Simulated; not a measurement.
# V4Fe4, a composed functional: a self-consistent calculation at fixed positions

Program: an electronic-structure code (development build), plane waves with its own PAW datasets. The cell is strained, with displaced atoms. It was generated, and needn't be a real material.

## Input

Lengths are in Å, energies in eV and positions fractional. Keys for the starting density, mixing and convergence are left out.

```yaml
crystal:
  lattice:
    - [2.977618, 3.008758, -2.974999]
    - [-2.918786, 2.900954, 2.926027]
    - [2.944809, 0.00493, 2.94712]
  atoms:
    - { symbol: V, position: [0.271969, 0.260418, 0.519766] }
    - { symbol: V, position: [0.798414, 0.745442, 0.465099] }
    - { symbol: V, position: [0.532408, 0.983288, 0.032594] }
    - { symbol: V, position: [0.016308, 0.476169, 0.98958] }
    - { symbol: Fe, position: [0.985689, 0.99577, 0.962412] }
    - { symbol: Fe, position: [0.554505, 0.539767, 0.977488] }
    - { symbol: Fe, position: [0.706409, 0.224138, 0.565884] }
    - { symbol: Fe, position: [0.27886, 0.737716, 0.522997] }
kpoints:
  mp_grid: { grid: [4, 4, 4], shift: [0.0, 0.5, 0.5] }
magnetization:
  spin_polarized: false
scf:
  occupations: { method: fermi_dirac }
  lower_state_search: "off"
hamiltonian:
  pseudopotentials: { kind: paw }
  xc: { exchange: { slater: 0.8, pbe: 0.2 }, correlation: lda }
basis:
  ecutwfc: 420
```

## Result

- Free energy: -29252.7783 eV per cell, -3656.5973 eV per atom (its zero depends on the PAW datasets)
- Energy extrapolated to zero smearing: -29252.5751 eV per cell
- Valence electrons: 116
- k-points at the start of the run: 32
- Spin: not polarised

Electrons near each atom are the smooth valence density's integral over a sphere (radii in Å: V 1.40, Fe 1.40). The spheres may overlap, only waves up to 11 Å⁻¹ are summed, and the values aren't ionic charges.

| Atom | Electrons |
|---|---|
| V 1 | 12.40 |
| V 2 | 12.48 |
| V 3 | 12.59 |
| V 4 | 12.41 |
| Fe 5 | 16.12 |
| Fe 6 | 16.11 |
| Fe 7 | 16.15 |
| Fe 8 | 16.00 |

Long-wave Fourier components of the smooth valence density, as the integral over the cell of the density times exp(-iG·r), in electrons:

| h k l | d, Å | Re | Im |
|---|---|---|---|
| 1 0 0 | 4.881 | -3.64 | 6.38 |
| 0 1 0 | 4.763 | 0.65 | 3.49 |
| 1 -1 0 | 4.170 | 0.66 | 3.12 |
| 0 0 1 | 4.166 | 0.85 | 9.99 |
| 1 0 1 | 3.171 | 4.00 | 8.56 |
| 1 0 -1 | 3.167 | 4.87 | 6.21 |
| 0 1 1 | 3.140 | 5.77 | 1.40 |
| 0 1 -1 | 3.132 | -5.74 | 2.48 |
| 1 1 0 | 2.954 | 9.90 | 2.97 |
| 1 -1 -1 | 2.949 | 12.1 | 7.24 |
| 1 -1 1 | 2.946 | 12.0 | 4.23 |
| 2 -1 0 | 2.541 | 11.4 | 3.39 |
| 1 -2 0 | 2.491 | 0.52 | -1.20 |
| 2 0 0 | 2.440 | 0.51 | -4.53 |

This state isn't known to be the ground state. Spin polarisation was switched off, and a magnetic state may lie much lower.
